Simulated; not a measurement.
# Na2Fe2F6Ti2Sb2Ni2, r2SCAN: a self-consistent calculation at fixed positions

Program: an electronic-structure code (development build), plane waves with its own PAW datasets. The cell is a stack of two films. It was generated, and needn't be a real material.

## Input

Lengths are in Å, energies in eV and positions fractional. Keys for the starting density, mixing and convergence are left out.

```yaml
crystal:
  lattice:
    - [3.616202, 0.038904, -0.001044]
    - [1.854532, 4.337385, -0.037981]
    - [-0.004236, -0.127335, 14.948818]
  atoms:
    - { symbol: Na, position: [0.68357, 0.654546, 0.212911] }
    - { symbol: Na, position: [0.148388, 0.630624, 0.465179] }
    - { symbol: Fe, position: [0.903548, 0.128533, 0.335246] }
    - { symbol: Fe, position: [0.895036, 0.121082, 0.077818] }
    - { symbol: F, position: [0.002831, 0.955797, 0.20727] }
    - { symbol: F, position: [0.839484, 0.289278, 0.459036] }
    - { symbol: F, position: [0.55808, 0.868901, 0.362036] }
    - { symbol: F, position: [0.29406, 0.37364, 0.110669] }
    - { symbol: F, position: [0.300244, 0.386717, 0.302025] }
    - { symbol: F, position: [0.547309, 0.863377, 0.052643] }
    - { symbol: Ti, position: [0.888167, 0.258584, 0.660935] }
    - { symbol: Ti, position: [0.215537, 0.611567, 0.871549] }
    - { symbol: Sb, position: [0.235474, 0.60781, 0.70628] }
    - { symbol: Sb, position: [0.549402, 0.935089, 0.92655] }
    - { symbol: Ni, position: [0.580155, 0.911903, 0.602848] }
    - { symbol: Ni, position: [0.896043, 0.261535, 0.821184] }
kpoints:
  mp_grid: { grid: [5, 4, 2], shift: [0.5, 0.0, 0.5] }
magnetization:
  spin_polarized: false
scf:
  occupations: { method: fermi_dirac, width: 0.02 }
  lower_state_search: "off"
hamiltonian:
  pseudopotentials: { kind: paw }
  xc: r2scan
basis:
  ecutwfc: 500
```

## Result

- Free energy: -46501.8477 eV per cell, -2906.3655 eV per atom (its zero depends on the PAW datasets)
- Energy extrapolated to zero smearing: -46501.8421 eV per cell
- Valence electrons: 182
- k-points at the start of the run: 20
- Spin: not polarised

Electrons near each atom are the smooth valence density's integral over a sphere (radii in Å: Na 1.40, Fe 1.40, F 0.96, Ti 1.40, Sb 1.40, Ni 1.38). The spheres may overlap, only waves up to 11 Å⁻¹ are summed, and the values aren't ionic charges.

| Atom | Electrons |
|---|---|
| Na 1 | 8.37 |
| Na 2 | 8.29 |
| Fe 3 | 15.38 |
| Fe 4 | 15.23 |
| F 5 | 6.74 |
| F 6 | 6.72 |
| F 7 | 6.70 |
| F 8 | 6.69 |
| F 9 | 6.70 |
| F 10 | 6.82 |
| Ti 11 | 11.23 |
| Ti 12 | 11.38 |
| Sb 13 | 13.58 |
| Sb 14 | 13.68 |
| Ni 15 | 17.51 |
| Ni 16 | 17.75 |

Long-wave Fourier components of the smooth valence density, as its integral over the cell times exp(-iG·r), in electrons:

| h k l | d, Å | Re | Im |
|---|---|---|---|
| 0 0 1 | 14.947 | 4.05 | 7.22 |
| 0 0 2 | 7.474 | -13.3 | 2.13 |
| 0 0 3 | 4.982 | 9.47 | -1.34 |
| 0 1 0 | 4.317 | 19.1 | -9.64 |
| 0 1 -1 | 4.166 | 9.03 | 8.24 |
| 0 1 1 | 4.128 | 2.95 | -15.5 |
| 0 1 -2 | 3.766 | 8.91 | 17.5 |
| 0 0 4 | 3.737 | -32.7 | -13.1 |
| 0 1 2 | 3.711 | 24.1 | 1.28 |
| 1 1 0 | 3.361 | 13.6 | -5.29 |
| 1 0 0 | 3.310 | 13.4 | 18.6 |
| 0 1 -3 | 3.291 | 44.6 | -12.5 |
| 1 1 -1 | 3.284 | -0.73 | 1.29 |
| 1 1 1 | 3.274 | 5.32 | -5.26 |

This state isn't known to be the ground state.
